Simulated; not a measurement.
# Be2K2Cl8Pb, a composed functional: a self-consistent calculation at fixed positions

Program: an electronic-structure code (development build), plane waves with its own PAW datasets. The cell is a known structure type with other elements put in, then strained and with its atoms displaced. It was generated, and needn't be a real material.

## Input

Lengths are in Å, energies in eV and positions fractional. Keys for the starting density, mixing and convergence are left out.

```yaml
crystal:
  lattice:
    - [6.588611, -0.067241, 0.211609]
    - [-3.352538, 5.388641, -0.205232]
    - [-3.048639, 1.674805, 8.118261]
  atoms:
    - { symbol: Be, position: [0.419358, 0.597598, 0.229797] }
    - { symbol: Be, position: [0.569446, 0.382927, 0.790594] }
    - { symbol: K, position: [0.195187, 0.788223, 0.622664] }
    - { symbol: K, position: [0.786346, 0.205382, 0.380943] }
    - { symbol: Cl, position: [0.328106, 0.673974, 0.984379] }
    - { symbol: Cl, position: [0.67486, 0.331163, 0.003601] }
    - { symbol: Pb, position: [0.001277, 0.010266, 0.005144] }
    - { symbol: Cl, position: [0.266022, 0.711462, 0.281122] }
    - { symbol: Cl, position: [0.276082, 0.268311, 0.280977] }
    - { symbol: Cl, position: [0.741396, 0.727587, 0.301562] }
    - { symbol: Cl, position: [0.730631, 0.263018, 0.70691] }
    - { symbol: Cl, position: [0.24462, 0.270866, 0.698652] }
    - { symbol: Cl, position: [0.734605, 0.749793, 0.709281] }
kpoints:
  mp_grid: { grid: [4, 4, 3], shift: [0.0, 0.5, 0.5] }
magnetization:
  spin_polarized: false
scf:
  occupations: { method: fermi_dirac }
  lower_state_search: "off"
hamiltonian:
  pseudopotentials: { kind: paw }
  xc: { exchange: r2scan, correlation: pbesol }
basis:
  ecutwfc: 500
```

## Result

- Free energy: -23928.2282 eV per cell, -1840.6329 eV per atom (its zero depends on the PAW datasets)
- Energy extrapolated to zero smearing: -23928.2282 eV per cell
- Valence electrons: 92
- k-points at the start of the run: 24
- Spin: not polarised

Electrons near each atom are the smooth valence density's integral over a sphere (radii in Å: Be 1.31, K 1.40, Cl 1.28, Pb 1.40). The spheres may overlap, only waves up to 11 Å⁻¹ are summed, and the values aren't ionic charges.

| Atom | Electrons |
|---|---|
| Be 1 | 4.31 |
| Be 2 | 3.61 |
| K 3 | 7.83 |
| K 4 | 7.82 |
| Cl 5 | 6.33 |
| Cl 6 | 6.41 |
| Pb 7 | 11.61 |
| Cl 8 | 6.46 |
| Cl 9 | 6.47 |
| Cl 10 | 6.43 |
| Cl 11 | 6.35 |
| Cl 12 | 6.40 |
| Cl 13 | 6.36 |

Long-wave Fourier components of the smooth valence density, as its integral over the cell times exp(-iG·r), in electrons:

| h k l | d, Å | Re | Im |
|---|---|---|---|
| 0 0 1 | 8.241 | 4.33 | 0.06 |
| 1 0 0 | 5.463 | 4.38 | 0.15 |
| 1 -1 -1 | 5.425 | 2.15 | 1.25 |
| 1 -1 0 | 5.289 | 4.94 | 1.60 |
| 0 1 0 | 5.269 | 2.99 | -0.69 |
| 1 0 -1 | 5.002 | 5.06 | -1.78 |
| 0 1 1 | 4.850 | 4.93 | 0.41 |
| 1 0 1 | 4.207 | 0.76 | -0.22 |
| 0 0 2 | 4.120 | -7.43 | -0.87 |
| 0 1 -1 | 4.118 | 1.71 | -1.36 |
| 1 -1 -2 | 4.027 | 1.49 | 0.28 |
| 1 -1 1 | 3.864 | 14.7 | -0.32 |
| 1 0 -2 | 3.630 | 16.0 | 2.79 |
| 0 1 2 | 3.570 | 13.6 | -1.96 |

This state isn't known to be the ground state.
